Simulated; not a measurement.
# Ta2B4, HSE06: a self-consistent calculation at fixed positions

Program: an electronic-structure code (development build), plane waves with its own PAW datasets. The cell is a known structure type with other elements put in, at an estimated volume. It was generated, and needn't be a real material.

## Input

Lengths are in Å, energies in eV and positions fractional. Keys for the starting density, mixing and convergence are left out.

```yaml
crystal:
  lattice:
    - [0.0, 3.190909, 0.0]
    - [3.190909, 0.0, 0.0]
    - [1.595455, 1.595455, -5.523502]
  atoms:
    - { symbol: Ta, position: [0.0, 0.0, 0.0] }
    - { symbol: Ta, position: [0.75, 0.25, 0.5] }
    - { symbol: B, position: [0.417, 0.417, 0.166] }
    - { symbol: B, position: [0.167, 0.667, 0.666] }
    - { symbol: B, position: [0.333, 0.833, 0.334] }
    - { symbol: B, position: [0.583, 0.583, 0.834] }
kpoints:
  mp_grid: { grid: [4, 4, 2], shift: [0, 0, 0] }
magnetization:
  spin_polarized: false
scf:
  occupations: { method: fermi_dirac, width: 0.0214 }
hamiltonian:
  pseudopotentials: { kind: paw }
  xc: hse06
basis:
  ecutwfc: 420
```

## Result

The hybrid ran on the mesh above. Its free energy and density were then corrected to a 6×6×3 mesh, by adding the change that a PBE run showed between the two meshes.

- Free energy: -20493.7542 eV per cell, -3415.6257 eV per atom (its zero depends on the PAW datasets)
- Valence electrons: 38
- k-points at the start of the run: 14
- Spin: not polarised

Electrons near each atom are the smooth valence density's integral over a sphere (radii in Å: Ta 1.40, B 1.15). The spheres may overlap, only waves up to 11 Å⁻¹ are summed, and the values aren't ionic charges.

| Atom | Electrons |
|---|---|
| Ta 1 | 11.55 |
| Ta 2 | 11.55 |
| B 3 | 3.34 |
| B 4 | 3.34 |
| B 5 | 3.34 |
| B 6 | 3.34 |

Long-wave Fourier components of the smooth valence density, as the integral over the cell of the density times exp(-iG·r), in electrons:

| h k l | d, Å | Re | Im |
|---|---|---|---|
| 0 1 0 | 3.066 | 4.23 | -4.23 |
| 0 1 1 | 3.066 | 4.23 | 4.23 |
| 1 0 0 | 3.066 | 4.23 | 4.23 |
| 1 0 1 | 3.066 | 4.23 | -4.23 |
| 0 0 2 | 2.762 | 9.35 | 0.00 |
| 0 1 2 | 2.412 | 4.78 | -4.78 |
| 0 1 -1 | 2.412 | 4.80 | 4.80 |
| 1 0 2 | 2.412 | 4.78 | 4.78 |
| 1 0 -1 | 2.412 | 4.80 | -4.80 |
| 1 1 0 | 2.089 | 8.66 | 0.00 |
| 1 1 2 | 2.089 | 8.65 | 0.00 |
| 1 -1 1 | 2.089 | 8.64 | 0.00 |
| 1 -1 -1 | 2.089 | 8.64 | 0.00 |
| 0 1 3 | 1.817 | 3.28 | 3.28 |

This state isn't known to be the ground state.
